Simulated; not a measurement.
# Te4Au4I4, a composed functional: a self-consistent calculation at fixed positions

Program: an electronic-structure code (development build), plane waves with its own PAW datasets. The cell matches entry 1510182 of the Crystallography Open Database, at 0.976 times its volume per atom.

## Input

Lengths are in Å, energies in eV and positions fractional. Keys for the starting density, mixing and convergence are left out.

```yaml
crystal:
  lattice:
    - [7.253336, 0.0, 0.0]
    - [0.0, 7.561997, 0.0]
    - [-2.015164, 0.0, 6.907878]
  atoms:
    - { symbol: Te, position: [0.672, 0.1301, 0.991] }
    - { symbol: Te, position: [0.328, 0.6301, 0.509] }
    - { symbol: Te, position: [0.328, 0.8699, 0.009] }
    - { symbol: Te, position: [0.672, 0.3699, 0.491] }
    - { symbol: Au, position: [0.4654, 0.1395, 0.237] }
    - { symbol: Au, position: [0.5346, 0.6395, 0.263] }
    - { symbol: Au, position: [0.5346, 0.8605, 0.763] }
    - { symbol: Au, position: [0.4654, 0.3605, 0.737] }
    - { symbol: I, position: [0.1758, 0.0857, 0.3892] }
    - { symbol: I, position: [0.8242, 0.5857, 0.1108] }
    - { symbol: I, position: [0.8242, 0.9143, 0.6108] }
    - { symbol: I, position: [0.1758, 0.4143, 0.8892] }
kpoints:
  mp_grid: { grid: [3, 3, 3], shift: [0.5, 0.0, 0.0] }
magnetization:
  spin_polarized: false
scf:
  occupations: { method: fermi_dirac, width: 0.0407 }
  lower_state_search: "off"
hamiltonian:
  pseudopotentials: { kind: paw }
  xc: { exchange: rpbe, correlation: pbe }
basis:
  ecutwfc: 420
```

## Result

- Free energy: -110698.3045 eV per cell, -9224.8587 eV per atom (its zero depends on the PAW datasets)
- Energy extrapolated to zero smearing: -110698.3045 eV per cell
- Valence electrons: 208
- k-points at the start of the run: 10
- Spin: not polarised

Electrons near each atom are the smooth valence density's integral over a sphere (radii in Å: Te 1.40, Au 1.40, I 1.40). The spheres may overlap, only waves up to 11 Å⁻¹ are summed, and the values aren't ionic charges.

| Atom | Electrons |
|---|---|
| Te 1 | 14.12 |
| Te 2 | 14.12 |
| Te 3 | 14.12 |
| Te 4 | 14.12 |
| Au 5 | 17.97 |
| Au 6 | 17.97 |
| Au 7 | 17.97 |
| Au 8 | 17.97 |
| I 9 | 15.11 |
| I 10 | 15.11 |
| I 11 | 15.11 |
| I 12 | 15.11 |

Long-wave Fourier components of the smooth valence density, as its integral over the cell times exp(-iG·r), in electrons:

| h k l | d, Å | Re | Im |
|---|---|---|---|
| 1 0 0 | 6.963 | -66.4 | 0.00 |
| 1 1 0 | 5.122 | -2.92 | 0.00 |
| 1 -1 0 | 5.122 | 2.92 | 0.00 |
| 0 1 1 | 5.100 | 1.86 | 0.00 |
| 0 1 -1 | 5.100 | 1.86 | 0.00 |
| 1 1 -1 | 4.592 | 1.59 | 0.00 |
| 1 -1 -1 | 4.592 | 1.59 | 0.00 |
| 0 2 0 | 3.781 | 9.89 | 0.00 |
| 1 1 1 | 3.760 | -63.6 | 0.00 |
| 1 -1 1 | 3.760 | -63.6 | 0.00 |
| 1 0 -2 | 3.510 | 0.52 | 0.00 |
| 2 0 0 | 3.482 | -2.74 | 0.00 |
| 0 0 2 | 3.454 | -2.07 | 0.00 |
| 1 2 0 | 3.323 | 19.6 | 0.00 |

This state isn't known to be the ground state.
